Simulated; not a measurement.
# CaPt5, a composed functional: a self-consistent calculation at fixed positions

Program: an electronic-structure code (development build), plane waves with its own PAW datasets. The cell is a known structure type with other elements put in, at an estimated volume. It was generated, and needn't be a real material.

## Input

Lengths are in Å, energies in eV and positions fractional. Keys for the starting density, mixing and convergence are left out.

```yaml
crystal:
  lattice:
    - [2.613486, 4.526687, 0.0]
    - [-2.613486, 4.526687, 0.0]
    - [0.0, 0.0, 4.28963]
  atoms:
    - { symbol: Ca, position: [0.0, 0.0, 0.0] }
    - { symbol: Pt, position: [0.5, 0.5, 0.5] }
    - { symbol: Pt, position: [0.5, 0.0, 0.5] }
    - { symbol: Pt, position: [0.0, 0.5, 0.5] }
    - { symbol: Pt, position: [0.3333, 0.3334, 0.0] }
    - { symbol: Pt, position: [0.6666, 0.6667, 0.0] }
kpoints:
  mp_grid: { grid: [4, 4, 4], shift: [0.0, 0.0, 0.5] }
magnetization:
  spin_polarized: false
scf:
  occupations: { method: fermi_dirac }
  lower_state_search: "off"
hamiltonian:
  pseudopotentials: { kind: paw }
  xc: { exchange: rpbe, correlation: none }
basis:
  ecutwfc: 420
```

## Result

- Free energy: -63830.6221 eV per cell, -10638.4370 eV per atom (its zero depends on the PAW datasets)
- Energy extrapolated to zero smearing: -63830.5732 eV per cell
- Valence electrons: 100
- k-points at the start of the run: 14
- Spin: not polarised

Electrons near each atom are the smooth valence density's integral over a sphere (radii in Å: Ca 1.40, Pt 1.40). The spheres may overlap, only waves up to 11 Å⁻¹ are summed, and the values aren't ionic charges.

| Atom | Electrons |
|---|---|
| Ca 1 | 8.51 |
| Pt 2 | 17.34 |
| Pt 3 | 17.34 |
| Pt 4 | 17.34 |
| Pt 5 | 17.27 |
| Pt 6 | 17.27 |

Long-wave Fourier components of the smooth valence density, as its integral over the cell times exp(-iG·r), in electrons:

| h k l | d, Å | Re | Im |
|---|---|---|---|
| 0 1 0 | 4.527 | -21.1 | 0.00 |
| 1 0 0 | 4.527 | -21.1 | 0.00 |
| 1 1 0 | 4.527 | -21.1 | 0.00 |
| 0 0 1 | 4.290 | -6.59 | 0.00 |
| 0 1 1 | 3.114 | 5.73 | 0.00 |
| 0 1 -1 | 3.114 | 5.73 | 0.00 |
| 1 0 1 | 3.114 | 5.73 | 0.00 |
| 1 0 -1 | 3.114 | 5.73 | 0.00 |
| 1 1 1 | 3.114 | 5.73 | 0.00 |
| 1 1 -1 | 3.114 | 5.73 | 0.00 |
| 1 -1 0 | 2.614 | 14.1 | 0.01 |
| 1 2 0 | 2.614 | 14.1 | -0.01 |
| 2 1 0 | 2.614 | 14.1 | 0.01 |
| 0 2 0 | 2.263 | 19.6 | 0.00 |

This state isn't known to be the ground state.
